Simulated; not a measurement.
# F12Pt2Mn2, PBEsol: a self-consistent calculation at fixed positions

Program: an electronic-structure code (development build), plane waves with its own PAW datasets. The cell is a slab in vacuum. It was generated, and needn't be a real material.

## Input

Lengths are in Å, energies in eV and positions fractional. Keys for the starting density, mixing and convergence are left out.

```yaml
crystal:
  lattice:
    - [5.044929, 0.0, 0.0]
    - [-2.511153, -4.353357, 0.0]
    - [0.0, 0.0, 18.805774]
  atoms:
    - { symbol: F, position: [0.34543, 0.060186, 0.149296] }
    - { symbol: F, position: [0.696282, 0.686751, 0.406377] }
    - { symbol: F, position: [0.560238, 0.626225, 0.160273] }
    - { symbol: F, position: [0.859535, 0.305313, 0.420073] }
    - { symbol: F, position: [0.954043, 0.426974, 0.16103] }
    - { symbol: F, position: [0.278879, 0.072019, 0.407473] }
    - { symbol: F, position: [0.894249, 0.69849, 0.031256] }
    - { symbol: F, position: [0.253381, 0.422318, 0.277649] }
    - { symbol: F, position: [0.680653, 0.057823, 0.029394] }
    - { symbol: F, position: [0.000381, 0.731046, 0.274578] }
    - { symbol: F, position: [0.242009, 0.305418, 0.027572] }
    - { symbol: F, position: [0.611801, 0.971843, 0.279441] }
    - { symbol: Pt, position: [0.281088, 0.716383, 0.210843] }
    - { symbol: Pt, position: [0.635468, 0.378045, 0.466592] }
    - { symbol: Mn, position: [0.65189, 0.382672, 0.092344] }
    - { symbol: Mn, position: [0.952443, 0.038787, 0.348612] }
kpoints:
  mp_grid: { grid: [4, 4, 1], shift: [0.0, 0.0, 0.0] }
magnetization:
  spin_polarized: false
scf:
  occupations: { method: fermi_dirac }
  lower_state_search: "off"
hamiltonian:
  pseudopotentials: { kind: paw }
  xc: pbesol
basis:
  ecutwfc: 420
```

## Result

- Free energy: -42090.0340 eV per cell, -2630.6271 eV per atom (its zero depends on the PAW datasets)
- Energy extrapolated to zero smearing: -42089.6485 eV per cell
- Valence electrons: 150
- k-points at the start of the run: 10
- Spin: not polarised

Electrons near each atom are the smooth valence density's integral over a sphere (radii in Å: F 0.96, Pt 1.40, Mn 1.40). The spheres may overlap, only waves up to 11 Å⁻¹ are summed, and the values aren't ionic charges.

| Atom | Electrons |
|---|---|
| F 1 | 6.72 |
| F 2 | 6.82 |
| F 3 | 6.73 |
| F 4 | 7.06 |
| F 5 | 6.80 |
| F 6 | 6.71 |
| F 7 | 6.54 |
| F 8 | 6.72 |
| F 9 | 6.48 |
| F 10 | 6.72 |
| F 11 | 6.46 |
| F 12 | 6.70 |
| Pt 13 | 17.89 |
| Pt 14 | 18.22 |
| Mn 15 | 14.84 |
| Mn 16 | 14.51 |

Long-wave Fourier components of the smooth valence density, as its integral over the cell times exp(-iG·r), in electrons:

| h k l | d, Å | Re | Im |
|---|---|---|---|
| 0 0 1 | 18.806 | 1.77 | -93.8 |
| 0 0 2 | 9.403 | 2.56 | -1.44 |
| 0 0 3 | 6.269 | -3.03 | -31.0 |
| 0 0 4 | 4.701 | 3.36 | 9.11 |
| 1 0 0 | 4.370 | -5.70 | 14.9 |
| 1 -1 0 | 4.360 | -2.23 | -16.0 |
| 0 1 0 | 4.353 | -11.2 | -8.52 |
| 1 0 1 | 4.257 | -7.15 | -9.01 |
| 1 0 -1 | 4.257 | -2.33 | -8.03 |
| 1 -1 1 | 4.247 | -7.75 | 8.50 |
| 1 -1 -1 | 4.247 | -8.81 | -2.28 |
| 0 1 1 | 4.241 | 0.11 | 9.51 |
| 0 1 -1 | 4.241 | -12.8 | 3.80 |
| 1 0 2 | 3.963 | -16.6 | 46.8 |

This state isn't known to be the ground state.
